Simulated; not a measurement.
# Cu2Ag2S2, r2SCAN: a self-consistent calculation at fixed positions

Program: an electronic-structure code (development build), plane waves with its own PAW datasets. The cell is strained, with displaced atoms. It was generated, and needn't be a real material.

## Input

Lengths are in Å, energies in eV and positions fractional. Keys for the starting density, mixing and convergence are left out.

```yaml
crystal:
  lattice:
    - [2.040252, 3.281907, 0.019566]
    - [2.099063, -3.317983, -0.003973]
    - [-0.030605, -0.028341, -7.794542]
  atoms:
    - { symbol: Cu, position: [0.43118, 0.573806, 0.728753] }
    - { symbol: Cu, position: [0.54622, 0.439106, 0.248135] }
    - { symbol: Ag, position: [0.021558, 0.014668, 0.489113] }
    - { symbol: Ag, position: [0.972, 0.99696, 0.991756] }
    - { symbol: S, position: [0.790896, 0.255565, 0.743644] }
    - { symbol: S, position: [0.228784, 0.790965, 0.247907] }
kpoints:
  mp_grid: { grid: [5, 5, 3], shift: [0.0, 0.5, 0.0] }
magnetization:
  spin_polarized: false
scf:
  occupations: { method: fermi_dirac }
  lower_state_search: "off"
hamiltonian:
  pseudopotentials: { kind: paw }
  xc: r2scan
basis:
  ecutwfc: 500
```

## Result

- Free energy: -30282.8525 eV per cell, -5047.1421 eV per atom (its zero depends on the PAW datasets)
- Energy extrapolated to zero smearing: -30282.8517 eV per cell
- Valence electrons: 88
- k-points at the start of the run: 38
- Spin: not polarised

Electrons near each atom are the smooth valence density's integral over a sphere (radii in Å: Cu 1.40, Ag 1.40, S 1.32). The spheres may overlap, only waves up to 11 Å⁻¹ are summed, and the values aren't ionic charges.

| Atom | Electrons |
|---|---|
| Cu 1 | 18.71 |
| Cu 2 | 18.72 |
| Ag 3 | 18.09 |
| Ag 4 | 18.03 |
| S 5 | 5.54 |
| S 6 | 5.56 |

Long-wave Fourier components of the smooth valence density, as the integral over the cell of the density times exp(-iG·r), in electrons:

| h k l | d, Å | Re | Im |
|---|---|---|---|
| 0 0 1 | 7.794 | -2.33 | -0.46 |
| 0 0 2 | 3.897 | -9.70 | -1.47 |
| 0 1 0 | 3.534 | 0.34 | 0.00 |
| 1 0 0 | 3.479 | -0.17 | -1.60 |
| 1 -1 0 | 3.300 | 42.3 | 3.42 |
| 0 1 -1 | 3.222 | 8.31 | 1.12 |
| 0 1 1 | 3.216 | -4.89 | 0.21 |
| 1 0 -1 | 3.189 | -3.05 | 3.82 |
| 1 0 1 | 3.164 | 6.19 | 5.80 |
| 1 -1 -1 | 3.046 | 21.1 | 3.64 |
| 1 -1 1 | 3.030 | -23.3 | -1.85 |
| 0 1 -2 | 2.622 | 45.0 | -7.78 |
| 0 1 2 | 2.615 | 47.9 | 4.67 |
| 1 0 -2 | 2.609 | 47.7 | -4.09 |

This state isn't known to be the ground state.
